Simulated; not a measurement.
# Ag3Ge3Yb3, PBE: a self-consistent calculation at fixed positions

Program: an electronic-structure code (development build), plane waves with its own PAW datasets. The cell is a known structure type with other elements put in, then strained and with its atoms displaced. It was generated, and needn't be a real material.

## Input

Lengths are in Å, energies in eV and positions fractional. Keys for the starting density, mixing and convergence are left out.

```yaml
crystal:
  lattice:
    - [7.228007, -0.034263, 0.01484]
    - [-3.643676, 6.188828, -0.03402]
    - [0.008964, -0.018553, 4.323348]
  atoms:
    - { symbol: Ag, position: [0.238056, 0.040671, 0.454554] }
    - { symbol: Ag, position: [0.797776, 0.768291, 0.543922] }
    - { symbol: Ag, position: [0.979739, 0.245509, 0.538234] }
    - { symbol: Ge, position: [0.342986, 0.632082, 0.447483] }
    - { symbol: Ge, position: [0.646343, 0.299277, 0.510843] }
    - { symbol: Yb, position: [0.51477, 0.941999, 0.059564] }
    - { symbol: Yb, position: [0.412505, 0.42828, 0.00409] }
    - { symbol: Yb, position: [0.982499, 0.560278, 0.011586] }
    - { symbol: Ge, position: [0.002448, 0.014529, 0.981064] }
kpoints:
  mp_grid: { grid: [3, 3, 4], shift: [0.5, 0.5, 0.0] }
magnetization:
  spin_polarized: true
scf:
  occupations: { method: gaussian, width: 0.0161 }
hamiltonian:
  pseudopotentials: { kind: paw }
  xc: pbe
basis:
  ecutwfc: 420
```

## Result

- Free energy: -77044.4425 eV per cell, -8560.4936 eV per atom (its zero depends on the PAW datasets)
- Energy extrapolated to zero smearing: -77044.4420 eV per cell
- Valence electrons: 171
- k-points at the start of the run: 19
- Spin: collinear, with every site's spin moment under 0.01 μB

Electrons near each atom are the smooth valence density's integral over a sphere (radii in Å: Ag 1.40, Ge 1.40, Yb 1.40). The spheres may overlap, only waves up to 11 Å⁻¹ are summed, and the values aren't ionic charges.

| Atom | Electrons |
|---|---|
| Ag 1 | 18.20 |
| Ag 2 | 18.12 |
| Ag 3 | 18.19 |
| Ge 4 | 13.15 |
| Ge 5 | 12.99 |
| Yb 6 | 22.10 |
| Yb 7 | 22.13 |
| Yb 8 | 22.02 |
| Ge 9 | 13.02 |

Long-wave Fourier components of the smooth valence density, as its integral over the cell times exp(-iG·r), in electrons:

| h k l | d, Å | Re | Im |
|---|---|---|---|
| 1 -1 0 | 6.263 | 6.05 | 2.11 |
| 1 0 0 | 6.211 | 2.84 | -6.15 |
| 0 1 0 | 6.171 | -0.12 | -2.04 |
| 0 0 1 | 4.323 | 1.46 | -7.15 |
| 2 -1 0 | 3.614 | 7.99 | -12.3 |
| 1 -2 0 | 3.590 | 5.27 | -0.18 |
| 1 -1 1 | 3.571 | -10.5 | 12.6 |
| 1 1 0 | 3.561 | -7.10 | -2.90 |
| 0 1 -1 | 3.555 | -16.3 | 14.5 |
| 1 0 -1 | 3.550 | 0.79 | -19.8 |
| 1 0 1 | 3.547 | -21.2 | 5.27 |
| 1 -1 -1 | 3.545 | -10.1 | -8.29 |
| 0 1 1 | 3.527 | -7.16 | 5.54 |
| 2 -2 0 | 3.131 | 22.8 | -5.21 |

This state isn't known to be the ground state.
